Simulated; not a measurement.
# HfBr2, r2SCAN: a self-consistent calculation at fixed positions

Program: an electronic-structure code (development build), plane waves with its own PAW datasets. The cell is a known structure type with other elements put in, at an estimated volume. It was generated, and needn't be a real material.

## Input

Lengths are in Å, energies in eV and positions fractional. Keys for the starting density, mixing and convergence are left out.

```yaml
crystal:
  lattice:
    - [0.0, 3.445073, 3.445073]
    - [3.445073, 0.0, 3.445073]
    - [3.445073, 3.445073, 0.0]
  atoms:
    - { symbol: Hf, position: [0.0, 0.0, 0.0] }
    - { symbol: Br, position: [0.25, 0.25, 0.25] }
    - { symbol: Br, position: [0.75, 0.75, 0.75] }
kpoints:
  mp_grid: { grid: [5, 5, 5], shift: [0.0, 0.0, 0.0] }
magnetization:
  spin_polarized: false
scf:
  occupations: { method: gaussian, width: 0.0681 }
  lower_state_search: "off"
hamiltonian:
  pseudopotentials: { kind: paw }
  xc: r2scan
basis:
  ecutwfc: 500
```

## Result

- Free energy: -21320.0311 eV per cell, -7106.6770 eV per atom (its zero depends on the PAW datasets)
- Energy extrapolated to zero smearing: -21320.0246 eV per cell
- Valence electrons: 40
- k-points at the start of the run: 10
- Spin: not polarised

Electrons near each atom are the smooth valence density's integral over a sphere (radii in Å: Hf 1.40, Br 1.40). The spheres may overlap, only waves up to 11 Å⁻¹ are summed, and the values aren't ionic charges.

| Atom | Electrons |
|---|---|
| Hf 1 | 23.68 |
| Br 2 | 6.15 |
| Br 3 | 6.15 |

Long-wave Fourier components of the smooth valence density, as its integral over the cell times exp(-iG·r), in electrons:

| h k l | d, Å | Re | Im |
|---|---|---|---|
| 0 0 1 | 3.978 | 20.1 | 0.00 |
| 0 1 0 | 3.978 | 20.1 | 0.00 |
| 1 0 0 | 3.978 | 20.1 | 0.00 |
| 1 1 1 | 3.978 | 20.1 | 0.00 |
| 0 1 1 | 3.445 | 11.7 | 0.00 |
| 1 0 1 | 3.445 | 11.7 | 0.00 |
| 1 1 0 | 3.445 | 11.7 | 0.00 |
| 0 1 -1 | 2.436 | 18.3 | 0.00 |
| 1 0 -1 | 2.436 | 18.3 | 0.00 |
| 1 1 2 | 2.436 | 18.3 | 0.00 |
| 1 2 1 | 2.436 | 18.3 | 0.00 |
| 1 -1 0 | 2.436 | 18.3 | 0.00 |
| 2 1 1 | 2.436 | 18.3 | 0.00 |
| 0 1 2 | 2.078 | 12.7 | 0.00 |

This state isn't known to be the ground state.
